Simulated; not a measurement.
# F3Al, BLYP: a self-consistent calculation at fixed positions

Program: an electronic-structure code (development build), plane waves with its own PAW datasets. The cell is a known structure type with other elements put in, then strained and with its atoms displaced. It was generated, and needn't be a real material.

## Input

Lengths are in Å, energies in eV and positions fractional. Keys for the starting density, mixing and convergence are left out.

```yaml
crystal:
  lattice:
    - [2.810574, -0.000534, -0.002993]
    - [-1.405749, 2.351874, 0.068556]
    - [-0.007329, 0.189628, 6.508849]
  atoms:
    - { symbol: F, position: [0.052748, 0.003256, 0.990381] }
    - { symbol: F, position: [0.29511, 0.654122, 0.340697] }
    - { symbol: F, position: [0.638826, 0.318083, 0.670624] }
    - { symbol: Al, position: [0.956853, 0.942094, 0.494631] }
kpoints:
  mp_grid: { grid: [7, 8, 3], shift: [0.0, 0.0, 0.0] }
magnetization:
  spin_polarized: false
scf:
  occupations: { method: fermi_dirac, width: 0.0691 }
  lower_state_search: "off"
hamiltonian:
  pseudopotentials: { kind: paw }
  xc: blyp
basis:
  ecutwfc: 420
```

## Result

- Free energy: -2971.5204 eV per cell, -742.8801 eV per atom (its zero depends on the PAW datasets)
- Energy extrapolated to zero smearing: -2971.4980 eV per cell
- Valence electrons: 24
- k-points at the start of the run: 85
- Spin: not polarised

Electrons near each atom are the smooth valence density's integral over a sphere (radii in Å: F 0.96, Al 1.40). The spheres may overlap, only waves up to 11 Å⁻¹ are summed, and the values aren't ionic charges.

| Atom | Electrons |
|---|---|
| F 1 | 6.50 |
| F 2 | 6.80 |
| F 3 | 6.75 |
| Al 4 | 3.63 |

Long-wave Fourier components of the smooth valence density, as the integral over the cell of the density times exp(-iG·r), in electrons:

| h k l | d, Å | Re | Im |
|---|---|---|---|
| 0 0 1 | 6.501 | -1.69 | 0.61 |
| 0 0 2 | 3.250 | 1.05 | 1.07 |
| 1 -1 0 | 2.412 | -0.47 | -2.06 |
| 1 0 0 | 2.412 | 0.17 | -2.43 |
| 0 1 0 | 2.349 | 0.07 | -0.47 |
| 1 -1 -1 | 2.285 | 0.16 | -2.25 |
| 1 0 1 | 2.282 | -0.27 | -2.00 |
| 0 1 1 | 2.251 | 13.4 | 0.63 |
| 1 0 -1 | 2.241 | 12.7 | 0.44 |
| 1 -1 1 | 2.239 | 13.1 | -0.31 |
| 0 1 -1 | 2.169 | 0.11 | -0.85 |
| 0 0 3 | 2.167 | 12.6 | -0.16 |
| 1 -1 -2 | 1.967 | 11.1 | -0.11 |
| 1 0 2 | 1.963 | 11.4 | 0.26 |

This state isn't known to be the ground state.
